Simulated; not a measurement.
# Br2Rb2H8, PBEsol: a self-consistent calculation at fixed positions

Program: an electronic-structure code (development build), plane waves with its own PAW datasets. The cell is a known structure type with other elements put in, at an estimated volume. It was generated, and needn't be a real material.

## Input

Lengths are in Å, energies in eV and positions fractional. Keys for the starting density, mixing and convergence are left out.

```yaml
crystal:
  lattice:
    - [0.0, 6.016726, 0.0]
    - [6.016726, 0.0, 0.0]
    - [3.008363, 3.008363, -5.475955]
  atoms:
    - { symbol: Br, position: [0.5, 0.0, 0.0] }
    - { symbol: Br, position: [0.0, 0.5, 0.0] }
    - { symbol: Rb, position: [0.25, 0.25, 0.5] }
    - { symbol: Rb, position: [0.75, 0.75, 0.5] }
    - { symbol: H, position: [0.7667, 0.2667, 0.7668] }
    - { symbol: H, position: [0.2667, 0.4665, 0.7668] }
    - { symbol: H, position: [0.4665, 0.9665, 0.7668] }
    - { symbol: H, position: [0.9665, 0.7667, 0.7668] }
    - { symbol: H, position: [0.7333, 0.5335, 0.2332] }
    - { symbol: H, position: [0.2333, 0.7333, 0.2332] }
    - { symbol: H, position: [0.0335, 0.2333, 0.2332] }
    - { symbol: H, position: [0.5335, 0.0335, 0.2332] }
kpoints:
  mp_grid: { grid: [4, 4, 4], shift: [0.0, 0.0, 0.0] }
magnetization:
  spin_polarized: false
scf:
  occupations: { method: fermi_dirac }
  lower_state_search: "off"
hamiltonian:
  pseudopotentials: { kind: paw }
  xc: pbesol
basis:
  ecutwfc: 420
```

## Result

- Free energy: -12026.8460 eV per cell, -1002.2372 eV per atom (its zero depends on the PAW datasets)
- Energy extrapolated to zero smearing: -12026.8459 eV per cell
- Valence electrons: 40
- k-points at the start of the run: 13
- Spin: not polarised

Electrons near each atom are the smooth valence density's integral over a sphere (radii in Å: Br 1.40, Rb 1.40, H 0.66). The spheres may overlap, only waves up to 11 Å⁻¹ are summed, and the values aren't ionic charges.

| Atom | Electrons |
|---|---|
| Br 1 | 6.08 |
| Br 2 | 6.08 |
| Rb 3 | 7.47 |
| Rb 4 | 7.47 |
| H 5 | 0.60 |
| H 6 | 0.60 |
| H 7 | 0.60 |
| H 8 | 0.60 |
| H 9 | 0.60 |
| H 10 | 0.60 |
| H 11 | 0.60 |
| H 12 | 0.60 |

Long-wave Fourier components of the smooth valence density, as its integral over the cell times exp(-iG·r), in electrons:

| h k l | d, Å | Re | Im |
|---|---|---|---|
| 0 0 1 | 5.476 | -2.44 | 0.00 |
| 1 1 1 | 4.255 | 0.64 | 0.00 |
| 1 -1 0 | 4.255 | 0.64 | 0.00 |
| 1 1 0 | 3.360 | -16.3 | 0.00 |
| 1 1 2 | 3.360 | -16.3 | 0.00 |
| 1 -1 1 | 3.360 | -16.3 | 0.00 |
| 1 -1 -1 | 3.360 | -16.3 | 0.00 |
| 0 2 1 | 3.008 | 12.0 | 0.00 |
| 2 0 1 | 3.008 | 12.0 | 0.00 |
| 0 0 2 | 2.738 | 6.93 | 0.00 |
| 0 2 0 | 2.637 | -3.06 | 0.00 |
| 0 2 2 | 2.637 | -3.06 | 0.00 |
| 2 0 0 | 2.637 | -3.06 | 0.00 |
| 2 0 2 | 2.637 | -3.06 | 0.00 |

This state isn't known to be the ground state.
